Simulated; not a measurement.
# V2Cl2O2, PBE: a self-consistent calculation at fixed positions

Program: an electronic-structure code (development build), plane waves with its own PAW datasets. The cell is disordered. It was generated, and needn't be a real material.

## Input

Lengths are in Å, energies in eV and positions fractional. Keys for the starting density, mixing and convergence are left out.

```yaml
crystal:
  lattice:
    - [4.899381, 0.595287, -0.430966]
    - [0.767358, 4.815027, -0.817357]
    - [0.445005, 0.7123, 4.644756]
  atoms:
    - { symbol: V, position: [0.402165, 0.153924, 0.571176] }
    - { symbol: V, position: [0.009025, 0.763641, 0.390913] }
    - { symbol: Cl, position: [0.184251, 0.771322, 0.871533] }
    - { symbol: Cl, position: [0.594866, 0.667167, 0.106737] }
    - { symbol: O, position: [0.764455, 0.082093, 0.975863] }
    - { symbol: O, position: [0.317564, 0.349811, 0.075896] }
kpoints:
  mp_grid: { grid: [4, 4, 4], shift: [0.5, 0.5, 0.5] }
magnetization:
  spin_polarized: false
scf:
  occupations: { method: fermi_dirac }
  lower_state_search: "off"
hamiltonian:
  pseudopotentials: { kind: paw }
  xc: pbe
basis:
  ecutwfc: 420
```

## Result

- Free energy: -9107.8672 eV per cell, -1517.9779 eV per atom (its zero depends on the PAW datasets)
- Energy extrapolated to zero smearing: -9107.6820 eV per cell
- Valence electrons: 52
- k-points at the start of the run: 32
- Spin: not polarised

Electrons near each atom are the smooth valence density's integral over a sphere (radii in Å: V 1.40, Cl 1.28, O 0.95). The spheres may overlap, only waves up to 11 Å⁻¹ are summed, and the values aren't ionic charges.

| Atom | Electrons |
|---|---|
| V 1 | 11.40 |
| V 2 | 11.62 |
| Cl 3 | 6.27 |
| Cl 4 | 6.18 |
| O 5 | 5.30 |
| O 6 | 5.36 |

Long-wave Fourier components of the smooth valence density, as its integral over the cell times exp(-iG·r), in electrons:

| h k l | d, Å | Re | Im |
|---|---|---|---|
| 1 0 0 | 4.747 | -1.98 | -7.93 |
| 0 1 0 | 4.739 | 6.46 | 4.51 |
| 0 0 1 | 4.718 | 0.31 | -3.31 |
| 1 1 0 | 3.966 | -3.32 | 18.0 |
| 1 0 1 | 3.393 | 0.13 | 0.66 |
| 0 1 -1 | 3.358 | -11.4 | -5.89 |
| 0 1 1 | 3.329 | 1.88 | 4.50 |
| 1 0 -1 | 3.302 | -6.24 | 9.62 |
| 1 1 1 | 3.059 | 11.0 | -4.21 |
| 1 1 -1 | 3.013 | 6.37 | -3.97 |
| 1 -1 0 | 2.958 | 2.95 | -11.6 |
| 1 -1 1 | 2.532 | 1.90 | 11.0 |
| 1 -1 -1 | 2.482 | 1.75 | 21.0 |
| 2 1 0 | 2.416 | 12.0 | 11.4 |

This state isn't known to be the ground state.
